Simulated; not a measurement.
# TlS2Cr, a composed functional: a self-consistent calculation at fixed positions

Program: an electronic-structure code (development build), plane waves with its own PAW datasets. The cell is disordered. It was generated, and needn't be a real material.

## Input

Lengths are in Å, energies in eV and positions fractional. Keys for the starting density, mixing and convergence are left out.

```yaml
crystal:
  lattice:
    - [4.26034, 0.392967, 0.761747]
    - [-0.015847, 4.28, 0.323445]
    - [-0.00263, -0.537031, 4.864524]
  atoms:
    - { symbol: Tl, position: [0.030574, 0.169088, 0.709454] }
    - { symbol: S, position: [0.768019, 0.980886, 0.245692] }
    - { symbol: Cr, position: [0.537475, 0.702444, 0.809461] }
    - { symbol: S, position: [0.245716, 0.627573, 0.34664] }
kpoints:
  mp_grid: { grid: [4, 4, 4], shift: [0.0, 0.5, 0.5] }
magnetization:
  spin_polarized: false
scf:
  occupations: { method: fermi_dirac, width: 0.1193 }
  lower_state_search: "off"
hamiltonian:
  pseudopotentials: { kind: paw }
  xc: { exchange: rpw86, correlation: pbe }
basis:
  ecutwfc: 420
```

## Result

- Free energy: -16756.6296 eV per cell, -4189.1574 eV per atom (its zero depends on the PAW datasets)
- Energy extrapolated to zero smearing: -16756.4333 eV per cell
- Valence electrons: 39
- k-points at the start of the run: 32
- Spin: not polarised

Electrons near each atom are the smooth valence density's integral over a sphere (radii in Å: Tl 1.40, S 1.32, Cr 1.40). The spheres may overlap, only waves up to 11 Å⁻¹ are summed, and the values aren't ionic charges.

| Atom | Electrons |
|---|---|
| Tl 1 | 11.29 |
| S 2 | 5.09 |
| Cr 3 | 12.78 |
| S 4 | 5.11 |

Long-wave Fourier components of the smooth valence density, as its integral over the cell times exp(-iG·r), in electrons:

| h k l | d, Å | Re | Im |
|---|---|---|---|
| 0 0 1 | 4.822 | -0.56 | 12.5 |
| 0 1 0 | 4.265 | 2.38 | 5.89 |
| 1 0 0 | 4.263 | -1.26 | 0.85 |
| 1 0 1 | 3.499 | -5.76 | 1.09 |
| 0 1 -1 | 3.280 | -0.39 | 4.25 |
| 1 1 0 | 3.190 | 4.82 | -11.8 |
| 0 1 1 | 3.115 | -1.22 | 3.44 |
| 1 0 -1 | 2.956 | -4.65 | 4.90 |
| 1 -1 0 | 2.866 | 7.55 | 16.7 |
| 1 1 1 | 2.774 | 16.3 | -1.40 |
| 1 -1 1 | 2.641 | -6.56 | 9.28 |
| 1 1 -1 | 2.560 | -16.9 | -3.56 |
| 0 0 2 | 2.411 | -12.5 | 4.23 |
| 1 -1 -1 | 2.317 | 8.93 | -6.24 |

This state isn't known to be the ground state.
